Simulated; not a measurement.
# Tb4Hg4, a composed functional: a self-consistent calculation at fixed positions

Program: an electronic-structure code (development build), plane waves with its own PAW datasets. The cell is strained, with displaced atoms. It was generated, and needn't be a real material.

## Input

Lengths are in Å, energies in eV and positions fractional. Keys for the starting density, mixing and convergence are left out.

```yaml
crystal:
  lattice:
    - [3.732274, 0.196205, -3.721379]
    - [-0.019109, 7.51312, -0.411518]
    - [3.756223, -0.215313, 3.745329]
  atoms:
    - { symbol: Tb, position: [0.001175, 0.249716, 0.510989] }
    - { symbol: Tb, position: [0.993895, 0.761992, 0.513449] }
    - { symbol: Tb, position: [0.500686, 0.23839, 0.998796] }
    - { symbol: Tb, position: [0.507642, 0.741642, 0.005976] }
    - { symbol: Hg, position: [0.992493, 0.983001, 0.004426] }
    - { symbol: Hg, position: [0.990741, 0.509626, 0.004157] }
    - { symbol: Hg, position: [0.496522, 0.991739, 0.495299] }
    - { symbol: Hg, position: [0.50184, 0.50161, 0.508157] }
kpoints:
  mp_grid: { grid: [4, 3, 4], shift: [0.5, 0.0, 0.0] }
magnetization:
  spin_polarized: false
scf:
  occupations: { method: fermi_dirac }
  lower_state_search: "off"
hamiltonian:
  pseudopotentials: { kind: paw }
  xc:
    exchange: { pbe: { weight: 1.0, kappa: 1.196, mu: 0.2423 } }
    correlation: pbesol
basis:
  ecutwfc: 420
```

## Result

- Free energy: -95464.1387 eV per cell, -11933.0173 eV per atom (its zero depends on the PAW datasets)
- Energy extrapolated to zero smearing: -95462.6490 eV per cell
- Valence electrons: 156
- k-points at the start of the run: 24
- Spin: not polarised

Electrons near each atom are the smooth valence density's integral over a sphere (radii in Å: Tb 1.40, Hg 1.40). The spheres may overlap, only waves up to 11 Å⁻¹ are summed, and the values aren't ionic charges.

| Atom | Electrons |
|---|---|
| Tb 1 | 16.86 |
| Tb 2 | 16.89 |
| Tb 3 | 16.86 |
| Tb 4 | 16.90 |
| Hg 5 | 18.71 |
| Hg 6 | 18.69 |
| Hg 7 | 18.71 |
| Hg 8 | 18.69 |

Long-wave Fourier components of the smooth valence density, as its integral over the cell times exp(-iG·r), in electrons:

| h k l | d, Å | Re | Im |
|---|---|---|---|
| 0 1 0 | 7.479 | 1.59 | 4.21 |
| 0 0 1 | 5.291 | 0.10 | 1.41 |
| 1 0 0 | 5.260 | -0.04 | 2.94 |
| 0 1 -1 | 4.495 | -1.43 | 2.94 |
| 1 1 0 | 4.461 | -0.63 | 0.92 |
| 0 1 1 | 4.163 | -0.35 | 0.55 |
| 1 -1 0 | 4.159 | 2.18 | -2.26 |
| 1 0 1 | 3.744 | 4.75 | 3.36 |
| 0 2 0 | 3.740 | 4.55 | 1.17 |
| 1 0 -1 | 3.716 | 4.71 | 0.62 |
| 1 1 -1 | 3.484 | -0.69 | 2.35 |
| 1 -1 1 | 3.354 | -0.48 | -1.78 |
| 1 1 1 | 3.342 | -2.11 | 4.52 |
| 1 -1 -1 | 3.192 | -1.82 | -3.95 |

This state isn't known to be the ground state.
